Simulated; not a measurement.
# B3LiCa4N6, PBE: a self-consistent calculation at fixed positions

Program: an electronic-structure code (development build), plane waves with its own PAW datasets. The cell is a slab in vacuum. It was generated, and needn't be a real material.

## Input

Lengths are in Å, energies in eV and positions fractional. Keys for the starting density, mixing and convergence are left out.

```yaml
crystal:
  lattice:
    - [6.247745, 0.0, 0.0]
    - [-2.100453, -5.90148, 0.0]
    - [0.0, 0.0, 16.617993]
  atoms:
    - { symbol: B, position: [0.676809, 0.178024, 0.196679] }
    - { symbol: B, position: [0.422697, 0.416401, 0.051665] }
    - { symbol: B, position: [0.199573, 0.670584, 0.199096] }
    - { symbol: Li, position: [0.922202, 0.924449, 0.031284] }
    - { symbol: Ca, position: [0.200033, 0.161092, 0.205492] }
    - { symbol: Ca, position: [0.429871, 0.917339, 0.050319] }
    - { symbol: Ca, position: [0.93308, 0.433869, 0.043275] }
    - { symbol: Ca, position: [0.647567, 0.669611, 0.194247] }
    - { symbol: "N", position: [0.770051, 0.088131, 0.139465] }
    - { symbol: "N", position: [0.233212, 0.203729, 0.040341] }
    - { symbol: "N", position: [0.587433, 0.228981, 0.256763] }
    - { symbol: "N", position: [0.619685, 0.604498, 0.055871] }
    - { symbol: "N", position: [0.079337, 0.770669, 0.145826] }
    - { symbol: "N", position: [0.279515, 0.587841, 0.262635] }
kpoints:
  mp_grid: { grid: [3, 3, 1], shift: [0.5, 0.5, 0.0] }
magnetization:
  spin_polarized: false
scf:
  occupations: { method: fermi_dirac }
  lower_state_search: "off"
hamiltonian:
  pseudopotentials: { kind: paw }
  xc: pbe
basis:
  ecutwfc: 420
```

## Result

- Free energy: -10252.0607 eV per cell, -732.2901 eV per atom (its zero depends on the PAW datasets)
- Energy extrapolated to zero smearing: -10252.0212 eV per cell
- Valence electrons: 82
- k-points at the start of the run: 5
- Spin: not polarised

Electrons near each atom are the smooth valence density's integral over a sphere (radii in Å: B 1.15, Li 1.40, Ca 1.40, N 1.02). The spheres may overlap, only waves up to 11 Å⁻¹ are summed, and the values aren't ionic charges.

| Atom | Electrons |
|---|---|
| B 1 | 4.87 |
| B 2 | 3.83 |
| B 3 | 4.13 |
| Li 4 | 2.70 |
| Ca 5 | 8.39 |
| Ca 6 | 8.48 |
| Ca 7 | 8.41 |
| Ca 8 | 8.48 |
| N 9 | 5.06 |
| N 10 | 4.87 |
| N 11 | 5.09 |
| N 12 | 5.01 |
| N 13 | 4.94 |
| N 14 | 4.92 |

Long-wave Fourier components of the smooth valence density, as its integral over the cell times exp(-iG·r), in electrons:

| h k l | d, Å | Re | Im |
|---|---|---|---|
| 0 0 1 | 16.618 | 46.9 | -52.0 |
| 0 0 2 | 8.309 | -3.08 | -40.3 |
| 0 1 0 | 5.902 | -1.27 | -0.94 |
| 1 0 0 | 5.886 | -5.93 | -2.78 |
| 0 1 1 | 5.561 | 0.38 | 1.26 |
| 0 1 -1 | 5.561 | 1.09 | 0.18 |
| 1 0 1 | 5.548 | -2.44 | 5.70 |
| 1 0 -1 | 5.548 | 1.82 | -4.86 |
| 0 0 3 | 5.539 | -4.34 | -6.35 |
| 1 -1 0 | 5.112 | 0.94 | -0.61 |
| 1 -1 1 | 4.886 | -0.10 | -2.93 |
| 1 -1 -1 | 4.886 | 0.12 | 1.10 |
| 0 1 2 | 4.811 | 3.24 | -2.51 |
| 0 1 -2 | 4.811 | -2.81 | 3.87 |

This state isn't known to be the ground state.
